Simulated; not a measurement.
# Li4Y4O8, PBE: a self-consistent calculation at fixed positions

Program: an electronic-structure code (development build), plane waves with its own PAW datasets. The cell is a slab in vacuum. It was generated, and needn't be a real material.

## Input

Lengths are in Å, energies in eV and positions fractional. Keys for the starting density, mixing and convergence are left out.

```yaml
crystal:
  lattice:
    - [6.464787, 0.0, 0.0]
    - [0.076874, -6.217172, 0.0]
    - [0.0, 0.0, 17.09411]
  atoms:
    - { symbol: Li, position: [0.825247, 0.658635, 0.124693] }
    - { symbol: Li, position: [0.119757, 0.096986, 0.287399] }
    - { symbol: Li, position: [0.631157, 0.347544, 0.279307] }
    - { symbol: Li, position: [0.298194, 0.853352, 0.111293] }
    - { symbol: "Y", position: [0.80459, 0.102827, 0.126282] }
    - { symbol: "Y", position: [0.091999, 0.619406, 0.284315] }
    - { symbol: "Y", position: [0.635325, 0.858076, 0.286496] }
    - { symbol: "Y", position: [0.343105, 0.381808, 0.122409] }
    - { symbol: O, position: [0.132714, 0.100091, 0.042467] }
    - { symbol: O, position: [0.301074, 0.631487, 0.046116] }
    - { symbol: O, position: [0.74774, 0.868863, 0.034458] }
    - { symbol: O, position: [0.659966, 0.3207, 0.035575] }
    - { symbol: O, position: [0.521842, 0.071664, 0.185603] }
    - { symbol: O, position: [0.463858, 0.556015, 0.209418] }
    - { symbol: O, position: [0.927664, 0.902926, 0.202954] }
    - { symbol: O, position: [0.005815, 0.388672, 0.196544] }
kpoints:
  mp_grid: { grid: [3, 3, 1], shift: [0.5, 0.0, 0.0] }
magnetization:
  spin_polarized: false
scf:
  occupations: { method: fermi_dirac }
  lower_state_search: "off"
hamiltonian:
  pseudopotentials: { kind: paw }
  xc: pbe
basis:
  ecutwfc: 420
```

## Result

- Free energy: -20754.3003 eV per cell, -1297.1438 eV per atom (its zero depends on the PAW datasets)
- Energy extrapolated to zero smearing: -20754.0088 eV per cell
- Valence electrons: 104
- k-points at the start of the run: 5
- Spin: not polarised

Electrons near each atom are the smooth valence density's integral over a sphere (radii in Å: Li 1.40, Y 1.40, O 0.95). The spheres may overlap, only waves up to 11 Å⁻¹ are summed, and the values aren't ionic charges.

| Atom | Electrons |
|---|---|
| Li 1 | 2.74 |
| Li 2 | 2.50 |
| Li 3 | 2.67 |
| Li 4 | 3.25 |
| Y 5 | 9.41 |
| Y 6 | 8.84 |
| Y 7 | 8.79 |
| Y 8 | 9.22 |
| O 9 | 5.32 |
| O 10 | 5.49 |
| O 11 | 5.35 |
| O 12 | 5.35 |
| O 13 | 5.65 |
| O 14 | 5.64 |
| O 15 | 5.71 |
| O 16 | 5.59 |

Long-wave Fourier components of the smooth valence density, as its integral over the cell times exp(-iG·r), in electrons:

| h k l | d, Å | Re | Im |
|---|---|---|---|
| 0 0 1 | 17.094 | 44.6 | -73.5 |
| 0 0 2 | 8.547 | -19.6 | -39.3 |
| 1 0 0 | 6.464 | -1.34 | 5.49 |
| 0 1 0 | 6.217 | 2.70 | 1.08 |
| 1 0 1 | 6.046 | 1.09 | 1.28 |
| 1 0 -1 | 6.046 | -6.99 | 1.64 |
| 0 1 1 | 5.843 | 6.16 | -8.17 |
| 0 1 -1 | 5.843 | -0.06 | -7.17 |
| 0 0 3 | 5.698 | -3.40 | -1.01 |
| 1 0 2 | 5.156 | -2.15 | 0.51 |
| 1 0 -2 | 5.156 | -3.15 | -5.31 |
| 0 1 2 | 5.028 | -8.32 | -9.44 |
| 0 1 -2 | 5.028 | 14.1 | -5.07 |
| 1 1 0 | 4.509 | 3.84 | 19.2 |

This state isn't known to be the ground state.
